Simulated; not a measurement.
# Cu5Sm5O10, PBE: a self-consistent calculation at fixed positions

Program: an electronic-structure code (development build), plane waves with its own PAW datasets. The cell is a slab in vacuum. It was generated, and needn't be a real material.

## Input

Lengths are in Å, energies in eV and positions fractional. Keys for the starting density, mixing and convergence are left out.

```yaml
crystal:
  lattice:
    - [6.115586, 0.0, 0.0]
    - [-0.135018, -3.582742, 0.0]
    - [0.0, 0.0, 22.674504]
  atoms:
    - { symbol: Cu, position: [0.911981, 0.760891, 0.065766] }
    - { symbol: Cu, position: [0.646304, 0.166132, 0.207237] }
    - { symbol: Cu, position: [0.441431, 0.621431, 0.335275] }
    - { symbol: Cu, position: [0.200462, 0.057817, 0.475119] }
    - { symbol: Cu, position: [0.975227, 0.535407, 0.613321] }
    - { symbol: Sm, position: [0.395735, 0.246595, 0.068943] }
    - { symbol: Sm, position: [0.16146, 0.676836, 0.203104] }
    - { symbol: Sm, position: [0.936854, 0.117516, 0.330314] }
    - { symbol: Sm, position: [0.699507, 0.542965, 0.47834] }
    - { symbol: Sm, position: [0.462539, 0.028713, 0.606775] }
    - { symbol: O, position: [0.163211, 0.744569, 0.09322] }
    - { symbol: O, position: [0.917421, 0.153232, 0.22841] }
    - { symbol: O, position: [0.684122, 0.624581, 0.361919] }
    - { symbol: O, position: [0.480041, 0.079774, 0.498383] }
    - { symbol: O, position: [0.260152, 0.479121, 0.63451] }
    - { symbol: O, position: [0.623086, 0.736463, 0.043337] }
    - { symbol: O, position: [0.390485, 0.196185, 0.172356] }
    - { symbol: O, position: [0.152083, 0.633112, 0.307237] }
    - { symbol: O, position: [0.938784, 0.086169, 0.439987] }
    - { symbol: O, position: [0.707562, 0.546133, 0.573869] }
kpoints:
  mp_grid: { grid: [3, 5, 1], shift: [0.5, 0.5, 0.0] }
magnetization:
  spin_polarized: false
scf:
  occupations: { method: gaussian, width: 0.1207 }
  lower_state_search: "off"
hamiltonian:
  pseudopotentials: { kind: paw }
  xc: pbe
basis:
  ecutwfc: 420
```

## Result

- Free energy: -80014.8742 eV per cell, -4000.7437 eV per atom (its zero depends on the PAW datasets)
- Energy extrapolated to zero smearing: -80014.4255 eV per cell
- Valence electrons: 235
- k-points at the start of the run: 8
- Spin: not polarised

Electrons near each atom are the smooth valence density's integral over a sphere (radii in Å: Cu 1.40, Sm 1.40, O 0.95). The spheres may overlap, only waves up to 11 Å⁻¹ are summed, and the values aren't ionic charges.

| Atom | Electrons |
|---|---|
| Cu 1 | 19.47 |
| Cu 2 | 19.45 |
| Cu 3 | 19.63 |
| Cu 4 | 19.17 |
| Cu 5 | 18.89 |
| Sm 6 | 13.75 |
| Sm 7 | 13.72 |
| Sm 8 | 13.74 |
| Sm 9 | 13.82 |
| Sm 10 | 13.77 |
| O 11 | 5.79 |
| O 12 | 5.75 |
| O 13 | 5.80 |
| O 14 | 5.74 |
| O 15 | 5.68 |
| O 16 | 5.63 |
| O 17 | 5.73 |
| O 18 | 5.71 |
| O 19 | 5.66 |
| O 20 | 5.69 |

Long-wave Fourier components of the smooth valence density, as its integral over the cell times exp(-iG·r), in electrons:

| h k l | d, Å | Re | Im |
|---|---|---|---|
| 0 0 1 | 22.674 | -49.5 | -81.9 |
| 0 0 2 | 11.337 | 21.3 | -49.0 |
| 0 0 3 | 7.558 | 4.87 | 4.50 |
| 1 0 0 | 6.111 | 0.60 | -1.63 |
| 1 0 1 | 5.901 | 2.90 | 4.27 |
| 1 0 -1 | 5.901 | -0.36 | -1.61 |
| 0 0 4 | 5.669 | -12.7 | -29.6 |
| 1 0 2 | 5.380 | -4.76 | -0.76 |
| 1 0 -2 | 5.380 | 4.68 | 6.22 |
| 1 0 3 | 4.752 | 2.03 | -0.65 |
| 1 0 -3 | 4.752 | 9.90 | 5.52 |
| 0 0 5 | 4.535 | 6.86 | -39.6 |
| 1 0 4 | 4.156 | 1.68 | 7.26 |
| 1 0 -4 | 4.156 | -7.58 | 6.97 |

This state isn't known to be the ground state.
